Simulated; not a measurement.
# Pd4In6Rb, PBE: a self-consistent calculation at fixed positions

Program: an electronic-structure code (development build), plane waves with its own PAW datasets. The cell is a known structure type with other elements put in, then strained and with its atoms displaced. It was generated, and needn't be a real material.

## Input

Lengths are in Å, energies in eV and positions fractional. Keys for the starting density, mixing and convergence are left out.

```yaml
crystal:
  lattice:
    - [7.581621, 0.030872, -0.011783]
    - [-3.764075, 6.598083, 0.012866]
    - [-0.006542, 0.004471, 4.249105]
  atoms:
    - { symbol: Pd, position: [0.337222, 0.658631, 0.979516] }
    - { symbol: Pd, position: [0.815522, 0.221306, 0.49322] }
    - { symbol: Pd, position: [0.399534, 0.197709, 0.499077] }
    - { symbol: Pd, position: [0.790758, 0.603361, 0.500621] }
    - { symbol: In, position: [0.201075, 0.813431, 0.523392] }
    - { symbol: In, position: [0.615315, 0.780313, 0.50185] }
    - { symbol: In, position: [0.201245, 0.381914, 0.515281] }
    - { symbol: In, position: [0.52963, 0.459848, 0.05463] }
    - { symbol: In, position: [0.950562, 0.468884, 0.986927] }
    - { symbol: In, position: [0.517813, 0.051965, 0.993435] }
    - { symbol: Rb, position: [0.001465, 0.986817, 0.998338] }
kpoints:
  mp_grid: { grid: [3, 3, 4], shift: [0.0, 0.5, 0.5] }
magnetization:
  spin_polarized: false
scf:
  occupations: { method: fermi_dirac }
  lower_state_search: "off"
hamiltonian:
  pseudopotentials: { kind: paw }
  xc: pbe
basis:
  ecutwfc: 420
```

## Result

- Free energy: -64746.9808 eV per cell, -5886.0892 eV per atom (its zero depends on the PAW datasets)
- Energy extrapolated to zero smearing: -64746.9146 eV per cell
- Valence electrons: 159
- k-points at the start of the run: 18
- Spin: not polarised

Electrons near each atom are the smooth valence density's integral over a sphere (radii in Å: Pd 1.40, In 1.40, Rb 1.40). The spheres may overlap, only waves up to 11 Å⁻¹ are summed, and the values aren't ionic charges.

| Atom | Electrons |
|---|---|
| Pd 1 | 17.63 |
| Pd 2 | 17.39 |
| Pd 3 | 17.55 |
| Pd 4 | 17.59 |
| In 5 | 11.66 |
| In 6 | 11.77 |
| In 7 | 11.73 |
| In 8 | 11.73 |
| In 9 | 11.64 |
| In 10 | 11.61 |
| Rb 11 | 7.59 |

Long-wave Fourier components of the smooth valence density, as its integral over the cell times exp(-iG·r), in electrons:

| h k l | d, Å | Re | Im |
|---|---|---|---|
| 0 1 0 | 6.613 | -19.5 | -2.09 |
| 1 0 0 | 6.601 | -16.9 | -0.15 |
| 1 -1 0 | 6.555 | -12.2 | -3.38 |
| 0 0 1 | 4.249 | -23.5 | 1.65 |
| 1 1 0 | 3.825 | -2.72 | -4.79 |
| 1 -2 0 | 3.798 | -2.45 | -7.98 |
| 2 -1 0 | 3.791 | -3.93 | 4.10 |
| 0 1 1 | 3.578 | -8.24 | 13.1 |
| 1 0 -1 | 3.575 | -11.0 | -15.2 |
| 1 -1 -1 | 3.571 | -7.55 | 17.2 |
| 0 1 -1 | 3.571 | -1.70 | 10.4 |
| 1 0 1 | 3.570 | -2.77 | -9.69 |
| 1 -1 1 | 3.559 | -12.2 | 8.17 |
| 0 2 0 | 3.307 | -10.3 | -15.7 |

This state isn't known to be the ground state.
